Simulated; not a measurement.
# Cl6FeCu, a composed functional: a self-consistent calculation at fixed positions

Program: an electronic-structure code (development build), plane waves with its own PAW datasets. The cell is a known structure type with other elements put in, at an estimated volume. It was generated, and needn't be a real material.

## Input

Lengths are in Å, energies in eV and positions fractional. Keys for the starting density, mixing and convergence are left out.

```yaml
crystal:
  lattice:
    - [6.4024951, 0.0, 0.0]
    - [-3.20124705, 5.54473112, 0.0]
    - [-3.20124705, 1.84824371, 5.69502539]
  atoms:
    - { symbol: Cl, position: [0.421, 0.981, 0.249] }
    - { symbol: Cl, position: [0.019, 0.191, 0.249] }
    - { symbol: Cl, position: [0.809, 0.579, 0.249] }
    - { symbol: Cl, position: [0.579, 0.019, 0.751] }
    - { symbol: Cl, position: [0.981, 0.809, 0.751] }
    - { symbol: Cl, position: [0.191, 0.421, 0.751] }
    - { symbol: Fe, position: [0.5, 0.5, 0.5] }
    - { symbol: Cu, position: [0.0, 0.0, 0.0] }
kpoints:
  mp_grid: { grid: [4, 4, 3], shift: [0.5, 0.5, 0.0] }
magnetization:
  spin_polarized: false
scf:
  occupations: { method: fermi_dirac, width: 0.034 }
  lower_state_search: "off"
hamiltonian:
  pseudopotentials: { kind: paw }
  xc: { exchange: rpbe, correlation: pbe }
basis:
  ecutwfc: 420
```

## Result

- Free energy: -17613.2962 eV per cell, -2201.6620 eV per atom (its zero depends on the PAW datasets)
- Energy extrapolated to zero smearing: -17613.2650 eV per cell
- Valence electrons: 77
- k-points at the start of the run: 24
- Spin: not polarised

Electrons near each atom are the smooth valence density's integral over a sphere (radii in Å: Cl 1.28, Fe 1.40, Cu 1.40). The spheres may overlap, only waves up to 11 Å⁻¹ are summed, and the values aren't ionic charges.

| Atom | Electrons |
|---|---|
| Cl 1 | 6.05 |
| Cl 2 | 6.05 |
| Cl 3 | 6.05 |
| Cl 4 | 6.05 |
| Cl 5 | 6.05 |
| Cl 6 | 6.05 |
| Fe 7 | 14.55 |
| Cu 8 | 18.27 |

Long-wave Fourier components of the smooth valence density, as its integral over the cell times exp(-iG·r), in electrons:

| h k l | d, Å | Re | Im |
|---|---|---|---|
| 0 0 1 | 5.695 | 3.42 | 0.00 |
| 1 0 0 | 5.274 | 8.49 | 0.00 |
| 1 -1 -1 | 5.274 | 8.49 | 0.00 |
| 0 1 0 | 5.274 | 8.49 | 0.00 |
| 1 0 -1 | 4.651 | 26.4 | 0.00 |
| 1 -1 0 | 4.651 | 26.4 | 0.00 |
| 0 1 1 | 4.651 | 26.4 | 0.00 |
| 1 0 1 | 3.384 | 29.6 | 0.00 |
| 1 -1 -2 | 3.384 | 29.6 | 0.00 |
| 0 1 -1 | 3.384 | 29.6 | 0.00 |
| 2 -1 -1 | 3.201 | 16.4 | 0.00 |
| 1 1 0 | 3.201 | 16.4 | 0.00 |
| 1 -2 -1 | 3.201 | 16.4 | 0.00 |
| 0 1 2 | 2.909 | -0.20 | 0.00 |

This state isn't known to be the ground state.
